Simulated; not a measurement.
# Ni2YAl2, r2SCANh: a self-consistent calculation at fixed positions

Program: an electronic-structure code (development build), plane waves with its own PAW datasets. The cell is a known structure type with other elements put in, at an estimated volume. It was generated, and needn't be a real material.

## Input

Lengths are in Å, energies in eV and positions fractional. Keys for the starting density, mixing and convergence are left out.

```yaml
crystal:
  lattice:
    - [0.0, 3.98130839, 0.0]
    - [3.98130839, 0.0, 0.0]
    - [1.9906537, 1.9906537, -5.17918602]
  atoms:
    - { symbol: Ni, position: [0.3798, 0.3798, 0.2404], spin: 2.0 }
    - { symbol: Ni, position: [0.6202, 0.6202, 0.7596], spin: 2.0 }
    - { symbol: "Y", position: [0.0, 0.0, 0.0] }
    - { symbol: Al, position: [0.75, 0.25, 0.5] }
    - { symbol: Al, position: [0.25, 0.75, 0.5] }
kpoints:
  mp_grid: { grid: [3, 3, 2], shift: [0, 0, 0] }
magnetization:
  spin_polarized: true
scf:
  occupations: { method: fermi_dirac }
hamiltonian:
  pseudopotentials: { kind: paw }
  xc: r2scanh
basis:
  ecutwfc: 500
```

## Result

The hybrid ran on the mesh above. Its free energy and density were then corrected to a 5×5×4 mesh, by adding the change that an r2SCAN run showed between the two meshes.

- Free energy: -16631.3084 eV per cell, -3326.2617 eV per atom (its zero depends on the PAW datasets)
- Valence electrons: 53
- k-points at the start of the run: 8
- Spin: collinear, with every site's spin moment under 0.01 μB

Electrons near each atom are the smooth valence density's integral over a sphere (radii in Å: Ni 1.38, Y 1.40, Al 1.40). The spheres may overlap, only waves up to 11 Å⁻¹ are summed, and the values aren't ionic charges.

| Atom | Electrons |
|---|---|
| Ni 1 | 17.89 |
| Ni 2 | 17.89 |
| Y 3 | 8.75 |
| Al 4 | 2.39 |
| Al 5 | 2.39 |

Long-wave Fourier components of the smooth valence density, as its integral over the cell times exp(-iG·r), in electrons:

| h k l | d, Å | Re | Im |
|---|---|---|---|
| 0 0 1 | 5.179 | 6.60 | 0.00 |
| 0 1 0 | 3.716 | -15.3 | 0.00 |
| 0 1 1 | 3.716 | -15.3 | 0.00 |
| 1 0 0 | 3.716 | -15.3 | 0.00 |
| 1 0 1 | 3.716 | -15.3 | 0.00 |
| 1 1 1 | 2.815 | 30.5 | 0.00 |
| 1 -1 0 | 2.815 | 30.5 | 0.00 |
| 0 1 -1 | 2.608 | 20.7 | 0.00 |
| 1 0 -1 | 2.608 | 20.7 | 0.00 |
| 0 1 2 | 2.608 | 20.7 | 0.00 |
| 1 0 2 | 2.608 | 20.7 | 0.00 |
| 0 0 2 | 2.590 | -20.4 | 0.00 |
| 1 1 0 | 2.473 | 5.66 | 0.00 |
| 1 1 2 | 2.473 | 5.66 | 0.00 |

This state isn't known to be the ground state.
